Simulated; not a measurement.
# PrTe, HSE06: a self-consistent calculation at fixed positions

Program: an electronic-structure code (development build), plane waves with its own PAW datasets. The cell is a known structure type with other elements put in, at an estimated volume. It was generated, and needn't be a real material.

## Input

Lengths are in Å, energies in eV and positions fractional. Keys for the starting density, mixing and convergence are left out.

```yaml
crystal:
  lattice:
    - [0.0, 3.092411, 3.092411]
    - [3.092411, 0.0, 3.092411]
    - [3.092411, 3.092411, 0.0]
  atoms:
    - { symbol: Pr, position: [0.0, 0.0, 0.0] }
    - { symbol: Te, position: [0.5, 0.5, 0.5] }
kpoints:
  mp_grid: { grid: [3, 3, 3], shift: [0, 0, 0] }
magnetization:
  spin_polarized: false
scf:
  occupations: { method: gaussian, width: 0.0553 }
hamiltonian:
  pseudopotentials: { kind: paw }
  xc: hse06
basis:
  ecutwfc: 420
```

## Result

The hybrid ran on the mesh above. Its free energy and density were then corrected to a 5×5×5 mesh, by adding the change that a PBE run showed between the two meshes.

- Free energy: -13923.6735 eV per cell, -6961.8368 eV per atom (its zero depends on the PAW datasets)
- Valence electrons: 29
- Spin: not polarised

Electrons near each atom are the smooth valence density's integral over a sphere (radii in Å: Pr 1.40, Te 1.40). The spheres may overlap, only waves up to 11 Å⁻¹ are summed, and the values aren't ionic charges.

| Atom | Electrons |
|---|---|
| Pr 1 | 10.42 |
| Te 2 | 14.34 |

Long-wave Fourier components of the smooth valence density, as its integral over the cell times exp(-iG·r), in electrons:

| h k l | d, Å | Re | Im |
|---|---|---|---|
| 0 0 1 | 3.571 | -3.91 | 0.00 |
| 0 1 0 | 3.571 | -3.91 | 0.00 |
| 1 0 0 | 3.571 | -3.91 | 0.00 |
| 1 1 1 | 3.571 | -3.91 | 0.00 |
| 0 1 1 | 3.092 | 15.5 | 0.00 |
| 1 0 1 | 3.092 | 15.4 | 0.00 |
| 1 1 0 | 3.092 | 15.4 | 0.00 |
| 0 1 -1 | 2.187 | 9.73 | 0.00 |
| 1 0 -1 | 2.187 | 9.77 | 0.00 |
| 1 1 2 | 2.187 | 9.77 | 0.00 |
| 1 2 1 | 2.187 | 9.77 | 0.00 |
| 1 -1 0 | 2.187 | 9.77 | 0.00 |
| 2 1 1 | 2.187 | 9.73 | 0.00 |
| 0 1 2 | 1.865 | -3.44 | 0.00 |

A later search on this cell and these settings reached a lower state, so the state above isn't the ground state.
